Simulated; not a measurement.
# Al8RuHg4, PBEsol: a self-consistent calculation at fixed positions

Program: an electronic-structure code (development build), plane waves with its own PAW datasets. The cell is a known structure type with other elements put in, then strained and with its atoms displaced. It was generated, and needn't be a real material.

## Input

Lengths are in Å, energies in eV and positions fractional. Keys for the starting density, mixing and convergence are left out.

```yaml
crystal:
  lattice:
    - [0.003727, 0.002877, 5.45573]
    - [4.759348, -4.74724, 2.728606]
    - [4.750101, 4.741719, -2.722111]
  atoms:
    - { symbol: Al, position: [0.512669, 0.778999, 0.782355] }
    - { symbol: Al, position: [0.274449, 0.217157, 0.780626] }
    - { symbol: Al, position: [0.499693, 0.210789, 0.213365] }
    - { symbol: Al, position: [0.710765, 0.779797, 0.214324] }
    - { symbol: Al, position: [0.995671, 0.342046, 0.337319] }
    - { symbol: Al, position: [0.338064, 0.654642, 0.333106] }
    - { symbol: Al, position: [0.993544, 0.658286, 0.668594] }
    - { symbol: Al, position: [0.664969, 0.33655, 0.645862] }
    - { symbol: Ru, position: [0.017396, 0.998851, 0.002738] }
    - { symbol: Hg, position: [0.484048, 0.006608, 0.497699] }
    - { symbol: Hg, position: [0.495843, 0.498444, 0.994599] }
    - { symbol: Hg, position: [0.003519, 0.006351, 0.495263] }
    - { symbol: Hg, position: [0.987355, 0.505291, 0.999334] }
kpoints:
  mp_grid: { grid: [4, 3, 3], shift: [0.5, 0.0, 0.0] }
magnetization:
  spin_polarized: false
scf:
  occupations: { method: fermi_dirac, width: 0.1166 }
  lower_state_search: "off"
hamiltonian:
  pseudopotentials: { kind: paw }
  xc: pbesol
basis:
  ecutwfc: 420
```

## Result

- Free energy: -64678.4355 eV per cell, -4975.2643 eV per atom (its zero depends on the PAW datasets)
- Energy extrapolated to zero smearing: -64678.2715 eV per cell
- Valence electrons: 120
- k-points at the start of the run: 18
- Spin: not polarised

Electrons near each atom are the smooth valence density's integral over a sphere (radii in Å: Al 1.40, Ru 1.40, Hg 1.40). The spheres may overlap, only waves up to 11 Å⁻¹ are summed, and the values aren't ionic charges.

| Atom | Electrons |
|---|---|
| Al 1 | 2.03 |
| Al 2 | 2.02 |
| Al 3 | 2.01 |
| Al 4 | 2.01 |
| Al 5 | 1.91 |
| Al 6 | 1.89 |
| Al 7 | 1.89 |
| Al 8 | 1.90 |
| Ru 9 | 14.62 |
| Hg 10 | 18.91 |
| Hg 11 | 18.90 |
| Hg 12 | 18.90 |
| Hg 13 | 18.92 |

Long-wave Fourier components of the smooth valence density, as its integral over the cell times exp(-iG·r), in electrons:

| h k l | d, Å | Re | Im |
|---|---|---|---|
| 0 1 0 | 6.722 | 11.4 | -0.96 |
| 0 0 1 | 6.714 | 11.6 | -0.45 |
| 0 1 1 | 4.755 | -50.2 | 0.51 |
| 0 1 -1 | 4.746 | -50.0 | 3.54 |
| 1 1 0 | 4.735 | 10.4 | -3.63 |
| 1 0 0 | 4.732 | 10.7 | -2.32 |
| 1 0 -1 | 4.729 | 10.8 | 2.00 |
| 1 1 -1 | 4.728 | 10.6 | 0.74 |
| 0 2 0 | 3.361 | 61.1 | -2.86 |
| 0 0 2 | 3.357 | 61.1 | 1.74 |
| 1 2 0 | 3.356 | 10.1 | -3.13 |
| 1 1 1 | 3.355 | 10.1 | 0.32 |
| 1 -1 -1 | 3.353 | 10.2 | -0.98 |
| 1 0 1 | 3.353 | 10.0 | 0.47 |

This state isn't known to be the ground state.
